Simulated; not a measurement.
# LuSc2O6, PBEsol: a self-consistent calculation at fixed positions

Program: an electronic-structure code (development build), plane waves with its own PAW datasets. The cell is a known structure type with other elements put in, at an estimated volume. It was generated, and needn't be a real material.

## Input

Lengths are in Å, energies in eV and positions fractional. Keys for the starting density, mixing and convergence are left out.

```yaml
crystal:
  lattice:
    - [0.0, 3.916338, 0.0]
    - [5.096994, -1.958169, 0.0]
    - [-1.613659, 1.958169, -6.295229]
  atoms:
    - { symbol: Lu, position: [0.0, 0.0, 0.0] }
    - { symbol: Sc, position: [0.82356, 0.25605, 0.60893] }
    - { symbol: Sc, position: [0.17644, 0.74395, 0.39107] }
    - { symbol: O, position: [0.97718, 0.64608, 0.69172] }
    - { symbol: O, position: [0.02282, 0.35392, 0.30828] }
    - { symbol: O, position: [0.65272, 0.20014, 0.8947] }
    - { symbol: O, position: [0.34728, 0.79986, 0.1053] }
    - { symbol: O, position: [0.28053, 0.15575, 0.59469] }
    - { symbol: O, position: [0.71947, 0.84425, 0.40531] }
kpoints:
  mp_grid: { grid: [5, 4, 3], shift: [0.0, 0.5, 0.5] }
magnetization:
  spin_polarized: false
scf:
  occupations: { method: fermi_dirac }
  lower_state_search: "off"
hamiltonian:
  pseudopotentials: { kind: paw }
  xc: pbesol
basis:
  ecutwfc: 420
```

## Result

- Free energy: -22205.8861 eV per cell, -2467.3207 eV per atom (its zero depends on the PAW datasets)
- Energy extrapolated to zero smearing: -22205.6818 eV per cell
- Valence electrons: 83
- k-points at the start of the run: 30
- Spin: not polarised

Electrons near each atom are the smooth valence density's integral over a sphere (radii in Å: Lu 1.40, Sc 1.40, O 0.95). The spheres may overlap, only waves up to 11 Å⁻¹ are summed, and the values aren't ionic charges.

| Atom | Electrons |
|---|---|
| Lu 1 | 22.71 |
| Sc 2 | 10.56 |
| Sc 3 | 10.56 |
| O 4 | 5.59 |
| O 5 | 5.59 |
| O 6 | 5.54 |
| O 7 | 5.54 |
| O 8 | 5.60 |
| O 9 | 5.60 |

Long-wave Fourier components of the smooth valence density, as its integral over the cell times exp(-iG·r), in electrons:

| h k l | d, Å | Re | Im |
|---|---|---|---|
| 0 0 1 | 6.295 | 3.35 | 0.00 |
| 0 1 0 | 4.937 | 23.1 | 0.00 |
| 0 1 -1 | 4.460 | 7.31 | 0.00 |
| 1 0 0 | 3.586 | 27.3 | 0.00 |
| 1 -1 1 | 3.586 | 27.3 | 0.00 |
| 0 1 1 | 3.487 | 30.7 | 0.00 |
| 1 0 1 | 3.415 | -1.51 | 0.00 |
| 1 -1 0 | 3.415 | -1.51 | 0.00 |
| 0 0 2 | 3.148 | 19.0 | 0.00 |
| 0 1 -2 | 3.015 | 30.0 | 0.00 |
| 1 0 -1 | 2.884 | 14.5 | 0.00 |
| 1 -1 2 | 2.884 | 14.5 | 0.00 |
| 1 0 2 | 2.633 | 6.02 | 0.00 |
| 1 -1 -1 | 2.633 | 6.02 | 0.00 |

This state isn't known to be the ground state.
